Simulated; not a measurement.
# Ge4Pt4Se4, LDA with spin-orbit coupling: a self-consistent calculation at fixed positions

Program: an electronic-structure code (development build), plane waves with its own PAW datasets. The cell is strained, with displaced atoms. It was generated, and needn't be a real material.

## Input

Lengths are in Å, energies in eV and positions fractional. Keys for the starting density, mixing and convergence are left out.

```yaml
crystal:
  lattice:
    - [5.964881, 0.010372, -0.026522]
    - [0.01047, 6.045383, 0.018639]
    - [-0.026421, 0.018394, 5.935057]
  atoms:
    - { symbol: Ge, position: [0.392713, 0.141414, 0.648268] }
    - { symbol: Ge, position: [0.606428, 0.861322, 0.121124] }
    - { symbol: Ge, position: [0.102621, 0.137317, 0.107133] }
    - { symbol: Ge, position: [0.859218, 0.863075, 0.643269] }
    - { symbol: Pt, position: [0.017027, 0.730928, 0.005895] }
    - { symbol: Pt, position: [0.978632, 0.2605, 0.510918] }
    - { symbol: Pt, position: [0.479807, 0.743327, 0.501193] }
    - { symbol: Pt, position: [0.531725, 0.27069, 0.992895] }
    - { symbol: Se, position: [0.632295, 0.421885, 0.40699] }
    - { symbol: Se, position: [0.381471, 0.620958, 0.892707] }
    - { symbol: Se, position: [0.859598, 0.390351, 0.845375] }
    - { symbol: Se, position: [0.120923, 0.605239, 0.338437] }
kpoints:
  mp_grid: { grid: [3, 3, 3], shift: [0.0, 0.0, 0.5] }
magnetization:
  noncollinear: true
  spin_orbit: true
scf:
  occupations: { method: fermi_dirac, width: 0.0183 }
hamiltonian:
  pseudopotentials: { kind: paw_fr }
  xc: lda
basis:
  ecutwfc: 420
```

## Result

- Free energy: -87512.3608 eV per cell, -7292.6967 eV per atom (its zero depends on the PAW datasets)
- Energy extrapolated to zero smearing: -87512.3595 eV per cell
- Valence electrons: 192
- k-points at the start of the run: 14
- Spin: spinor wavefunctions, with every site's spin moment under 0.01 μB

Electrons near each atom are the smooth valence density's integral over a sphere (radii in Å: Ge 1.40, Pt 1.40, Se 1.40). The spheres may overlap, only waves up to 11 Å⁻¹ are summed, and the values aren't ionic charges.

| Atom | Electrons |
|---|---|
| Ge 1 | 13.05 |
| Ge 2 | 13.02 |
| Ge 3 | 12.84 |
| Ge 4 | 12.93 |
| Pt 5 | 17.50 |
| Pt 6 | 17.37 |
| Pt 7 | 17.42 |
| Pt 8 | 17.35 |
| Se 9 | 15.54 |
| Se 10 | 15.49 |
| Se 11 | 15.69 |
| Se 12 | 15.52 |

Long-wave Fourier components of the smooth valence density, as the integral over the cell of the density times exp(-iG·r), in electrons:

| h k l | d, Å | Re | Im |
|---|---|---|---|
| 0 1 0 | 6.045 | -18.6 | 2.65 |
| 1 0 0 | 5.965 | -2.13 | 5.68 |
| 0 0 1 | 5.935 | 3.30 | 5.35 |
| 1 1 0 | 4.253 | 7.27 | -5.13 |
| 0 1 1 | 4.248 | 9.67 | 5.33 |
| 1 -1 0 | 4.238 | -7.47 | 1.90 |
| 1 0 -1 | 4.226 | 7.11 | -1.17 |
| 0 1 -1 | 4.222 | -5.33 | -0.05 |
| 1 0 1 | 4.188 | -4.66 | -8.25 |
| 1 -1 -1 | 3.467 | -6.11 | -17.1 |
| 1 1 -1 | 3.460 | 1.34 | 20.8 |
| 1 1 1 | 3.454 | 2.80 | 20.9 |
| 1 -1 1 | 3.432 | 4.12 | -14.6 |
| 0 2 0 | 3.023 | -38.1 | -0.87 |

This state isn't known to be the ground state.
